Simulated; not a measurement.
# Be2Br2O2, PBE: a self-consistent calculation at fixed positions

Program: an electronic-structure code (development build), plane waves with its own PAW datasets. The cell is a known structure type with other elements put in, at an estimated volume. It was generated, and needn't be a real material.

## Input

Lengths are in Å, energies in eV and positions fractional. Keys for the starting density, mixing and convergence are left out.

```yaml
crystal:
  lattice:
    - [3.564678, 0.0, 0.0]
    - [0.0, 3.564678, 0.0]
    - [0.0, 0.0, 6.842893]
  atoms:
    - { symbol: Be, position: [0.0, 0.5, 0.1789] }
    - { symbol: Be, position: [0.5, 0.0, 0.8211] }
    - { symbol: Br, position: [0.0, 0.5, 0.6183] }
    - { symbol: Br, position: [0.5, 0.0, 0.3817] }
    - { symbol: O, position: [0.0, 0.0, 0.0] }
    - { symbol: O, position: [0.5, 0.5, 0.0] }
kpoints:
  mp_grid: { grid: [5, 5, 3], shift: [0.0, 0.0, 0.0] }
magnetization:
  spin_polarized: false
scf:
  occupations: { method: gaussian, width: 0.2384 }
  lower_state_search: "off"
hamiltonian:
  pseudopotentials: { kind: paw }
  xc: pbe
basis:
  ecutwfc: 420
```

## Result

- Free energy: -6881.9150 eV per cell, -1146.9858 eV per atom (its zero depends on the PAW datasets)
- Energy extrapolated to zero smearing: -6881.8157 eV per cell
- Valence electrons: 30
- k-points at the start of the run: 12
- Spin: not polarised

Electrons near each atom are the smooth valence density's integral over a sphere (radii in Å: Be 1.31, Br 1.40, O 0.95). The spheres may overlap, only waves up to 11 Å⁻¹ are summed, and the values aren't ionic charges.

| Atom | Electrons |
|---|---|
| Be 1 | 1.21 |
| Be 2 | 1.21 |
| Br 3 | 6.03 |
| Br 4 | 6.03 |
| O 5 | 5.39 |
| O 6 | 5.39 |

Long-wave Fourier components of the smooth valence density, as its integral over the cell times exp(-iG·r), in electrons:

| h k l | d, Å | Re | Im |
|---|---|---|---|
| 0 0 1 | 6.843 | 4.03 | 0.00 |
| 0 0 2 | 3.421 | 9.52 | 0.00 |
| 0 1 1 | 3.161 | 0.00 | -3.53 |
| 0 1 -1 | 3.161 | 0.00 | 3.53 |
| 1 0 1 | 3.161 | 0.00 | 3.53 |
| 1 0 -1 | 3.161 | 0.00 | -3.53 |
| 1 1 0 | 2.521 | 3.67 | 0.00 |
| 1 -1 0 | 2.521 | 3.67 | 0.00 |
| 0 1 2 | 2.468 | 0.00 | 3.85 |
| 0 1 -2 | 2.468 | 0.00 | -3.85 |
| 1 0 2 | 2.468 | 0.00 | -3.85 |
| 1 0 -2 | 2.468 | 0.00 | 3.85 |
| 1 1 1 | 2.365 | 9.43 | 0.00 |
| 1 1 -1 | 2.365 | 9.43 | 0.00 |

This state isn't known to be the ground state.
